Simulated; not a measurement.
# Nb2I2F2, PBE: a self-consistent calculation at fixed positions

Program: an electronic-structure code (development build), plane waves with its own PAW datasets. The cell is a known structure type with other elements put in, at an estimated volume. It was generated, and needn't be a real material.

## Input

Lengths are in Å, energies in eV and positions fractional. Keys for the starting density, mixing and convergence are left out.

```yaml
crystal:
  lattice:
    - [4.273129, 0.0, 0.0]
    - [0.0, 4.273129, 0.0]
    - [0.0, 0.0, 7.310412]
  atoms:
    - { symbol: Nb, position: [0.25, 0.25, 0.1704] }
    - { symbol: Nb, position: [0.75, 0.75, 0.8296] }
    - { symbol: I, position: [0.25, 0.25, 0.6522] }
    - { symbol: I, position: [0.75, 0.75, 0.3478] }
    - { symbol: F, position: [0.75, 0.25, 0.0] }
    - { symbol: F, position: [0.25, 0.75, 0.0] }
kpoints:
  mp_grid: { grid: [4, 4, 3], shift: [0.5, 0.5, 0.5] }
magnetization:
  spin_polarized: false
scf:
  occupations: { method: fermi_dirac, width: 0.022 }
  lower_state_search: "off"
hamiltonian:
  pseudopotentials: { kind: paw }
  xc: pbe
basis:
  ecutwfc: 420
```

## Result

- Free energy: -25743.1801 eV per cell, -4290.5300 eV per atom (its zero depends on the PAW datasets)
- Energy extrapolated to zero smearing: -25743.1662 eV per cell
- Valence electrons: 74
- k-points at the start of the run: 6
- Spin: not polarised

Electrons near each atom are the smooth valence density's integral over a sphere (radii in Å: Nb 1.40, I 1.40, F 0.96). The spheres may overlap, only waves up to 11 Å⁻¹ are summed, and the values aren't ionic charges.

| Atom | Electrons |
|---|---|
| Nb 1 | 10.89 |
| Nb 2 | 10.89 |
| I 3 | 15.03 |
| I 4 | 15.03 |
| F 5 | 6.65 |
| F 6 | 6.65 |

Long-wave Fourier components of the smooth valence density, as its integral over the cell times exp(-iG·r), in electrons:

| h k l | d, Å | Re | Im |
|---|---|---|---|
| 0 0 1 | 7.310 | 6.59 | 0.00 |
| 0 1 1 | 3.689 | 4.96 | 0.00 |
| 0 1 -1 | 3.689 | -4.96 | 0.00 |
| 1 0 1 | 3.689 | 4.96 | 0.00 |
| 1 0 -1 | 3.689 | -4.96 | 0.00 |
| 0 0 2 | 3.655 | -4.81 | 0.00 |
| 1 1 0 | 3.022 | -23.1 | 0.00 |
| 1 -1 0 | 3.022 | 23.1 | 0.00 |
| 1 1 1 | 2.792 | 15.3 | 0.00 |
| 1 1 -1 | 2.792 | 15.3 | 0.00 |
| 1 -1 1 | 2.792 | -15.3 | 0.00 |
| 1 -1 -1 | 2.792 | -15.3 | 0.00 |
| 0 1 2 | 2.778 | -28.0 | 0.00 |
| 0 1 -2 | 2.778 | 28.0 | 0.00 |

This state isn't known to be the ground state.
